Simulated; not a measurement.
# S8P2Ag6, a composed functional: a self-consistent calculation at fixed positions

Program: an electronic-structure code (development build), plane waves with its own PAW datasets. The cell is a known structure type with other elements put in, at an estimated volume. It was generated, and needn't be a real material.

## Input

Lengths are in Å, energies in eV and positions fractional. Keys for the starting density, mixing and convergence are left out.

```yaml
crystal:
  lattice:
    - [7.426606, 0.0, 0.0]
    - [0.0, 6.432721, 0.0]
    - [0.0, 0.0, 6.161311]
  atoms:
    - { symbol: S, position: [0.5, 0.35974, 0.13075] }
    - { symbol: S, position: [0.0, 0.64026, 0.63075] }
    - { symbol: S, position: [0.2565, 0.13423, 0.63259] }
    - { symbol: S, position: [0.2435, 0.86577, 0.13259] }
    - { symbol: S, position: [0.7435, 0.13423, 0.63259] }
    - { symbol: S, position: [0.7565, 0.86577, 0.13259] }
    - { symbol: P, position: [0.5, 0.67035, 0.9906] }
    - { symbol: P, position: [0.0, 0.32965, 0.4906] }
    - { symbol: Ag, position: [0.5, 0.35189, 0.49937] }
    - { symbol: Ag, position: [0.0, 0.64811, 0.99937] }
    - { symbol: S, position: [0.5, 0.68123, 0.65521] }
    - { symbol: S, position: [0.0, 0.31877, 0.15521] }
    - { symbol: Ag, position: [0.2536, 0.17207, 0.9864] }
    - { symbol: Ag, position: [0.2464, 0.82793, 0.4864] }
    - { symbol: Ag, position: [0.7464, 0.17207, 0.9864] }
    - { symbol: Ag, position: [0.7536, 0.82793, 0.4864] }
kpoints:
  mp_grid: { grid: [3, 3, 3], shift: [0.5, 0.5, 0.0] }
magnetization:
  spin_polarized: false
scf:
  occupations: { method: fermi_dirac }
  lower_state_search: "off"
hamiltonian:
  pseudopotentials: { kind: paw }
  xc: { exchange: r2scan, correlation: pbesol }
basis:
  ecutwfc: 500
```

## Result

- Free energy: -54462.5538 eV per cell, -3403.9096 eV per atom (its zero depends on the PAW datasets)
- Energy extrapolated to zero smearing: -54462.5326 eV per cell
- Valence electrons: 172
- k-points at the start of the run: 8
- Spin: not polarised

Electrons near each atom are the smooth valence density's integral over a sphere (radii in Å: S 1.32, P 1.39, Ag 1.40). The spheres may overlap, only waves up to 11 Å⁻¹ are summed, and the values aren't ionic charges.

| Atom | Electrons |
|---|---|
| S 1 | 5.68 |
| S 2 | 5.68 |
| S 3 | 5.72 |
| S 4 | 5.72 |
| S 5 | 5.72 |
| S 6 | 5.72 |
| P 7 | 4.68 |
| P 8 | 4.68 |
| Ag 9 | 18.40 |
| Ag 10 | 18.40 |
| S 11 | 5.76 |
| S 12 | 5.76 |
| Ag 13 | 18.68 |
| Ag 14 | 18.68 |
| Ag 15 | 18.68 |
| Ag 16 | 18.68 |

Long-wave Fourier components of the smooth valence density, as its integral over the cell times exp(-iG·r), in electrons:

| h k l | d, Å | Re | Im |
|---|---|---|---|
| 0 1 0 | 6.433 | 10.8 | 0.00 |
| 1 1 0 | 4.862 | 0.00 | 20.8 |
| 1 -1 0 | 4.862 | 0.00 | -20.8 |
| 1 0 1 | 4.742 | 23.5 | -1.67 |
| 1 0 -1 | 4.742 | 23.5 | 1.67 |
| 0 1 1 | 4.450 | 2.59 | -24.7 |
| 0 1 -1 | 4.450 | -2.59 | -24.7 |
| 1 1 1 | 3.817 | -14.0 | -1.04 |
| 1 1 -1 | 3.817 | -14.0 | 1.04 |
| 1 -1 1 | 3.817 | -14.0 | -1.04 |
| 1 -1 -1 | 3.817 | -14.0 | 1.04 |
| 2 0 0 | 3.713 | -24.1 | 0.00 |
| 0 2 0 | 3.216 | -45.3 | 0.00 |
| 2 1 0 | 3.216 | -56.4 | 0.00 |

This state isn't known to be the ground state.
